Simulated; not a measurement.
# O4La4S2, r2SCAN: a self-consistent calculation at fixed positions

Program: an electronic-structure code (development build), plane waves with its own PAW datasets. The cell is strained, with displaced atoms. It was generated, and needn't be a real material.

## Input

Lengths are in Å, energies in eV and positions fractional. Keys for the starting density, mixing and convergence are left out.

```yaml
crystal:
  lattice:
    - [6.017872, 3.485107, -0.001124]
    - [-2.011594, 3.49487, 0.005333]
    - [-0.005533, 0.007359, 6.91032]
  atoms:
    - { symbol: O, position: [0.329635, 0.019043, 0.625735] }
    - { symbol: O, position: [0.842935, 0.480816, 0.627424] }
    - { symbol: O, position: [0.175554, 0.502345, 0.370231] }
    - { symbol: O, position: [0.664811, 0.997108, 0.361486] }
    - { symbol: La, position: [0.330231, 0.012783, 0.281793] }
    - { symbol: La, position: [0.833157, 0.504174, 0.275119] }
    - { symbol: La, position: [0.165836, 0.502915, 0.728175] }
    - { symbol: La, position: [0.671335, 0.987393, 0.707738] }
    - { symbol: S, position: [0.001102, 0.020519, 0.988777] }
    - { symbol: S, position: [0.517233, 0.488713, 0.996398] }
kpoints:
  mp_grid: { grid: [3, 5, 3], shift: [0.0, 0.0, 0.5] }
magnetization:
  spin_polarized: false
scf:
  occupations: { method: fermi_dirac }
  lower_state_search: "off"
hamiltonian:
  pseudopotentials: { kind: paw }
  xc: r2scan
basis:
  ecutwfc: 500
```

## Result

- Free energy: -29168.6272 eV per cell, -2916.8627 eV per atom (its zero depends on the PAW datasets)
- Energy extrapolated to zero smearing: -29168.6272 eV per cell
- Valence electrons: 80
- k-points at the start of the run: 23
- Spin: not polarised

Electrons near each atom are the smooth valence density's integral over a sphere (radii in Å: O 0.95, La 1.40, S 1.32). The spheres may overlap, only waves up to 11 Å⁻¹ are summed, and the values aren't ionic charges.

| Atom | Electrons |
|---|---|
| O 1 | 5.72 |
| O 2 | 5.73 |
| O 3 | 5.72 |
| O 4 | 5.73 |
| La 5 | 8.26 |
| La 6 | 8.22 |
| La 7 | 8.24 |
| La 8 | 8.23 |
| S 9 | 5.46 |
| S 10 | 5.43 |

Long-wave Fourier components of the smooth valence density, as the integral over the cell of the density times exp(-iG·r), in electrons:

| h k l | d, Å | Re | Im |
|---|---|---|---|
| 1 0 0 | 6.954 | 0.48 | 0.13 |
| 0 0 1 | 6.910 | -11.8 | 0.02 |
| 1 0 -1 | 4.903 | 0.18 | -0.56 |
| 1 0 1 | 4.901 | 0.55 | 1.53 |
| 0 1 0 | 4.032 | -0.06 | -1.65 |
| 1 1 0 | 3.492 | -14.0 | -0.26 |
| 0 1 1 | 3.487 | -0.41 | -0.15 |
| 1 -1 0 | 3.484 | -12.5 | 0.02 |
| 0 1 -1 | 3.479 | -0.97 | 0.14 |
| 2 0 0 | 3.477 | -13.9 | -0.36 |
| 0 0 2 | 3.455 | -13.1 | 0.16 |
| 1 1 1 | 3.120 | 11.6 | -0.12 |
| 1 -1 -1 | 3.114 | 16.7 | -0.34 |
| 1 1 -1 | 3.114 | 16.4 | -0.96 |

This state isn't known to be the ground state.
